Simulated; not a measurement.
# F, PBE: a self-consistent calculation at fixed positions

Program: an electronic-structure code (development build), plane waves with its own PAW datasets. The system is an isolated atom, molecule or cluster in a periodic box.

## Input

Lengths are in Å, energies in eV and positions fractional. Keys for the starting density, mixing and convergence are left out.

```yaml
crystal:
  lattice:
    - [9.723325, 0.0, 0.0]
    - [0.0, 5.503801, 0.0]
    - [0.0, 0.0, 7.023025]
  atoms:
    - { symbol: F, position: [0.294417, 0.404991, 0.277628] }
kpoints:
  mp_grid: { grid: [1, 1, 1], shift: [0.0, 0.0, 0.0] }
magnetization:
  spin_polarized: false
scf:
  occupations: { method: fermi_dirac }
  lower_state_search: "off"
hamiltonian:
  pseudopotentials: { kind: paw }
  xc: pbe
basis:
  ecutwfc: 420
```

## Result

- Free energy: -804.0244 eV per cell, -804.0244 eV per atom (its zero depends on the PAW datasets)
- Energy extrapolated to zero smearing: -803.8892 eV per cell
- Valence electrons: 7
- k-points at the start of the run: 1
- Spin: not polarised

Electrons near each atom are the smooth valence density's integral over a sphere (radii in Å: F 0.96). The spheres may overlap, only waves up to 11 Å⁻¹ are summed, and the values aren't ionic charges.

| Atom | Electrons |
|---|---|
| F 1 | 6.24 |

Long-wave Fourier components of the smooth valence density, as its integral over the cell times exp(-iG·r), in electrons:

| h k l | d, Å | Re | Im |
|---|---|---|---|
| 1 0 0 | 9.723 | -1.87 | -6.53 |
| 0 0 1 | 7.023 | -1.14 | -6.52 |
| 1 0 1 | 5.693 | -5.78 | 2.81 |
| 1 0 -1 | 5.693 | 6.40 | -0.68 |
| 0 1 0 | 5.504 | -5.29 | -3.60 |
| 2 0 0 | 4.862 | -5.29 | 3.30 |
| 1 1 0 | 4.790 | -1.94 | 5.91 |
| 1 -1 0 | 4.790 | 4.78 | 3.98 |
| 0 1 1 | 4.332 | -2.49 | 5.53 |
| 0 1 -1 | 4.332 | 4.22 | -4.35 |
| 2 0 1 | 3.997 | 3.95 | 4.40 |
| 2 0 -1 | 3.997 | -2.22 | -5.49 |
| 1 1 1 | 3.957 | 5.84 | 0.85 |
| 1 1 -1 | 3.957 | -5.20 | -2.78 |

This state isn't known to be the ground state.
